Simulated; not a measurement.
# In2Pr2Ag4, PBE: a self-consistent calculation at fixed positions

Program: an electronic-structure code (development build), plane waves with its own PAW datasets. The cell matches entry 1509648 of the Crystallography Open Database, at 0.964 times its volume per atom.

## Input

Lengths are in Å, energies in eV and positions fractional. Keys for the starting density, mixing and convergence are left out.

```yaml
crystal:
  lattice:
    - [0.0, 6.98949289, 6.98949289]
    - [3.49474645, 0.0, 3.49474645]
    - [3.49474645, 3.49474645, 0.0]
  atoms:
    - { symbol: In, position: [0.0, 0.0, 0.0], spin: 0.0 }
    - { symbol: In, position: [0.5, 0.0, 0.0], spin: 0.0 }
    - { symbol: Pr, position: [0.25, 0.5, 0.5], spin: 2.0 }
    - { symbol: Pr, position: [0.75, 0.5, 0.5], spin: -2.0 }
    - { symbol: Ag, position: [0.125, 0.25, 0.25], spin: 0.0 }
    - { symbol: Ag, position: [0.625, 0.25, 0.25], spin: 0.0 }
    - { symbol: Ag, position: [0.375, 0.75, 0.75], spin: 0.0 }
    - { symbol: Ag, position: [0.875, 0.75, 0.75], spin: 0.0 }
kpoints:
  mp_grid: { grid: [3, 5, 5], shift: [0.0, 0.0, 0.0] }
magnetization:
  spin_polarized: true
scf:
  occupations: { method: cold, width: 0.1054 }
hamiltonian:
  pseudopotentials: { kind: paw }
  xc: pbe
basis:
  ecutwfc: 420
```

## Result

- Free energy: -55429.2345 eV per cell, -6928.6543 eV per atom (its zero depends on the PAW datasets)
- Energy extrapolated to zero smearing: -55429.2460 eV per cell
- Valence electrons: 128
- k-points at the start of the run: 38 (the crystal's symmetry wasn't imposed)
- Spin: collinear
- Total spin moment of the cell: about 0.0 μB

Electrons near each atom are the smooth valence density's integral over a sphere (radii in Å: In 1.40, Pr 1.40, Ag 1.40). The spheres may overlap, only waves up to 11 Å⁻¹ are summed, and the values aren't ionic charges. The spin moments are the program's own, from other spheres that don't overlap.

| Atom | Electrons | Spin moment, μB |
|---|---|---|
| In 1 | 11.50 | 0.00 |
| In 2 | 11.50 | 0.00 |
| Pr 3 | 10.51 | 2.08 |
| Pr 4 | 10.51 | -2.08 |
| Ag 5 | 18.16 | 0.01 |
| Ag 6 | 18.16 | -0.01 |
| Ag 7 | 18.16 | 0.01 |
| Ag 8 | 18.16 | -0.01 |

Long-wave Fourier components of the smooth valence density, as its integral over the cell times exp(-iG·r), in electrons:

| h k l | d, Å | Re | Im |
|---|---|---|---|
| 0 0 1 | 4.035 | 3.06 | 0.00 |
| 0 1 0 | 4.035 | 3.06 | 0.00 |
| 2 1 1 | 4.035 | 3.06 | 0.00 |
| 2 0 0 | 4.035 | 3.06 | 0.00 |
| 0 1 1 | 3.495 | -25.1 | 0.00 |
| 2 1 0 | 3.495 | -25.1 | 0.00 |
| 2 0 1 | 3.495 | -25.1 | 0.00 |
| 0 1 -1 | 2.471 | 63.2 | 0.00 |
| 2 2 1 | 2.471 | 63.2 | 0.00 |
| 2 1 2 | 2.471 | 63.2 | 0.00 |
| 2 0 -1 | 2.471 | 63.2 | 0.00 |
| 2 -1 0 | 2.471 | 63.2 | 0.00 |
| 4 1 1 | 2.471 | 63.2 | 0.00 |
| 1 2 0 | 2.132 | 0.00 | -0.04 |

This state isn't known to be the ground state. An open f shell has many self-consistent states, and a run often ends in a higher one.
